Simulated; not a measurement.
# SbS4K3, PBE: a self-consistent calculation at fixed positions

Program: an electronic-structure code (development build), plane waves with its own PAW datasets. The cell is a known structure type with other elements put in, at an estimated volume. It was generated, and needn't be a real material.

## Input

Lengths are in Å, energies in eV and positions fractional. Keys for the starting density, mixing and convergence are left out.

```yaml
crystal:
  lattice:
    - [-3.950655, 3.950655, 3.950655]
    - [3.950655, -3.950655, 3.950655]
    - [3.950655, 3.950655, -3.950655]
  atoms:
    - { symbol: Sb, position: [0.0, 0.0, 0.0] }
    - { symbol: S, position: [0.3804, 0.3804, 0.3804] }
    - { symbol: S, position: [0.6196, 0.0, 0.0] }
    - { symbol: S, position: [0.0, 0.0, 0.6196] }
    - { symbol: S, position: [0.0, 0.6196, 0.0] }
    - { symbol: K, position: [0.0, 0.5, 0.5] }
    - { symbol: K, position: [0.5, 0.0, 0.5] }
    - { symbol: K, position: [0.5, 0.5, 0.0] }
kpoints:
  mp_grid: { grid: [3, 3, 3], shift: [0.0, 0.0, 0.0] }
magnetization:
  spin_polarized: false
scf:
  occupations: { method: fermi_dirac, width: 0.0144 }
  lower_state_search: "off"
hamiltonian:
  pseudopotentials: { kind: paw }
  xc: pbe
basis:
  ecutwfc: 420
```

## Result

- Free energy: -14712.2942 eV per cell, -1839.0368 eV per atom (its zero depends on the PAW datasets)
- Energy extrapolated to zero smearing: -14712.2942 eV per cell
- Valence electrons: 66
- k-points at the start of the run: 4
- Spin: not polarised

Electrons near each atom are the smooth valence density's integral over a sphere (radii in Å: Sb 1.40, S 1.32, K 1.40). The spheres may overlap, only waves up to 11 Å⁻¹ are summed, and the values aren't ionic charges.

| Atom | Electrons |
|---|---|
| Sb 1 | 12.86 |
| S 2 | 5.14 |
| S 3 | 5.14 |
| S 4 | 5.14 |
| S 5 | 5.14 |
| K 6 | 7.83 |
| K 7 | 7.83 |
| K 8 | 7.83 |

Long-wave Fourier components of the smooth valence density, as its integral over the cell times exp(-iG·r), in electrons:

| h k l | d, Å | Re | Im |
|---|---|---|---|
| 0 0 1 | 5.587 | 7.65 | 0.00 |
| 0 1 0 | 5.587 | 7.65 | 0.00 |
| 0 1 -1 | 5.587 | 7.65 | 0.00 |
| 1 0 0 | 5.587 | 7.65 | 0.00 |
| 1 0 -1 | 5.587 | 7.65 | 0.00 |
| 1 -1 0 | 5.587 | 7.65 | 0.00 |
| 1 1 -1 | 3.951 | 18.0 | 0.00 |
| 1 -1 1 | 3.951 | 18.0 | 0.00 |
| 1 -1 -1 | 3.951 | 18.0 | 0.00 |
| 0 2 -1 | 3.226 | 2.65 | -7.16 |
| 1 1 0 | 3.226 | 2.65 | 7.16 |
| 1 1 -2 | 3.226 | 2.65 | 7.16 |
| 2 0 -1 | 3.226 | 2.65 | -7.16 |
| 0 1 1 | 3.226 | 2.65 | 7.16 |

This state isn't known to be the ground state.
